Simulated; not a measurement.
# SrF6Cr, RPBE: a self-consistent calculation at fixed positions

Program: an electronic-structure code (development build), plane waves with its own PAW datasets. The cell is a crystal's, with a point defect. It was generated, and needn't be a real material.

## Input

Lengths are in Å, energies in eV and positions fractional. Keys for the starting density, mixing and convergence are left out.

```yaml
crystal:
  lattice:
    - [3.662042, 1.991729, 2.473226]
    - [-3.468384, 1.998696, 2.166078]
    - [0.102862, -4.059203, 2.38135]
  atoms:
    - { symbol: Sr, position: [0.508073, 0.493092, 0.508093] }
    - { symbol: F, position: [0.282824, 0.873923, 0.230855] }
    - { symbol: Cr, position: [0.288265, 0.229475, 0.938901] }
    - { symbol: F, position: [0.909817, 0.231391, 0.258881] }
    - { symbol: F, position: [0.762079, 0.081798, 0.763554] }
    - { symbol: F, position: [0.135288, 0.760686, 0.779056] }
    - { symbol: F, position: [0.705404, 0.760515, 0.132387] }
    - { symbol: F, position: [0.045355, 0.982936, 0.976679] }
kpoints:
  mp_grid: { grid: [4, 4, 4], shift: [0.5, 0.5, 0.5] }
magnetization:
  spin_polarized: false
scf:
  occupations: { method: fermi_dirac }
  lower_state_search: "off"
hamiltonian:
  pseudopotentials: { kind: paw }
  xc: rpbe
basis:
  ecutwfc: 420
```

## Result

- Free energy: -11781.1722 eV per cell, -1472.6465 eV per atom (its zero depends on the PAW datasets)
- Energy extrapolated to zero smearing: -11781.0799 eV per cell
- Valence electrons: 66
- k-points at the start of the run: 32
- Spin: not polarised

Electrons near each atom are the smooth valence density's integral over a sphere (radii in Å: Sr 1.40, F 0.96, Cr 1.40). The spheres may overlap, only waves up to 11 Å⁻¹ are summed, and the values aren't ionic charges.

| Atom | Electrons |
|---|---|
| Sr 1 | 8.04 |
| F 2 | 6.69 |
| Cr 3 | 14.44 |
| F 4 | 6.63 |
| F 5 | 6.67 |
| F 6 | 6.85 |
| F 7 | 6.64 |
| F 8 | 7.09 |

Long-wave Fourier components of the smooth valence density, as its integral over the cell times exp(-iG·r), in electrons:

| h k l | d, Å | Re | Im |
|---|---|---|---|
| 1 0 0 | 4.764 | 3.29 | -7.39 |
| 0 0 1 | 4.625 | 16.1 | 0.40 |
| 0 1 0 | 4.433 | 12.5 | -3.08 |
| 1 -1 0 | 3.556 | 11.6 | -0.94 |
| 0 1 -1 | 3.511 | 9.65 | -4.36 |
| 1 0 -1 | 3.509 | 3.71 | -9.45 |
| 1 0 1 | 3.155 | 10.8 | -6.61 |
| 1 1 0 | 3.004 | 8.89 | -2.26 |
| 0 1 1 | 2.960 | 15.1 | -1.14 |
| 1 -1 1 | 2.899 | 13.9 | -3.04 |
| 1 1 -1 | 2.758 | 7.06 | -2.49 |
| 1 -1 -1 | 2.744 | 6.57 | -5.19 |
| 2 0 0 | 2.382 | -11.6 | 0.64 |
| 1 1 1 | 2.333 | -23.2 | 1.72 |

This state isn't known to be the ground state.
